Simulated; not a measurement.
# Na2TeC2, PBE: a self-consistent calculation at fixed positions

Program: an electronic-structure code (development build), plane waves with its own PAW datasets. The cell is strained, with displaced atoms. It was generated, and needn't be a real material.

## Input

Lengths are in Å, energies in eV and positions fractional. Keys for the starting density, mixing and convergence are left out.

```yaml
crystal:
  lattice:
    - [-2.925347, 2.986456, 2.997787]
    - [2.891844, -2.897105, 2.874959]
    - [2.948475, 2.920233, -2.908455]
  atoms:
    - { symbol: Na, position: [0.744644, 0.254402, 0.503001] }
    - { symbol: Na, position: [0.244462, 0.747784, 0.518227] }
    - { symbol: Te, position: [0.502459, 0.506094, 0.992934] }
    - { symbol: C, position: [0.898214, 0.910667, 0.011698] }
    - { symbol: C, position: [0.102399, 0.092016, 0.986149] }
kpoints:
  mp_grid: { grid: [4, 5, 4], shift: [0.0, 0.0, 0.0] }
magnetization:
  spin_polarized: false
scf:
  occupations: { method: tetrahedron }
  lower_state_search: "off"
hamiltonian:
  pseudopotentials: { kind: paw }
  xc: pbe
basis:
  ecutwfc: 420
```

## Result

- Free energy: -10453.0590 eV per cell, -2090.6118 eV per atom (its zero depends on the PAW datasets)
- Valence electrons: 42
- k-points at the start of the run: 42
- Spin: not polarised

Electrons near each atom are the smooth valence density's integral over a sphere (radii in Å: Na 1.40, Te 1.40, C 1.06). The spheres may overlap, only waves up to 11 Å⁻¹ are summed, and the values aren't ionic charges.

| Atom | Electrons |
|---|---|
| Na 1 | 8.19 |
| Na 2 | 8.20 |
| Te 3 | 14.15 |
| C 4 | 4.31 |
| C 5 | 4.29 |

Long-wave Fourier components of the smooth valence density, as its integral over the cell times exp(-iG·r), in electrons:

| h k l | d, Å | Re | Im |
|---|---|---|---|
| 1 0 0 | 4.228 | -6.97 | 0.16 |
| 0 0 1 | 4.169 | 3.28 | 1.56 |
| 1 0 -1 | 4.164 | -7.93 | 0.59 |
| 1 -1 0 | 4.135 | 3.20 | -0.30 |
| 0 1 0 | 4.116 | -6.91 | 0.40 |
| 0 1 -1 | 4.101 | -5.83 | 0.95 |
| 1 -1 1 | 2.952 | 26.8 | 0.33 |
| 1 1 -1 | 2.935 | -2.32 | -2.20 |
| 1 -1 -1 | 2.920 | 26.5 | 1.22 |
| 1 0 1 | 2.430 | -3.90 | -0.22 |
| 2 0 -1 | 2.428 | 20.4 | 1.05 |
| 2 -1 0 | 2.427 | -4.56 | -0.02 |
| 1 1 0 | 2.415 | 20.9 | -0.09 |
| 2 -1 -1 | 2.405 | -4.62 | 0.31 |

This state isn't known to be the ground state.
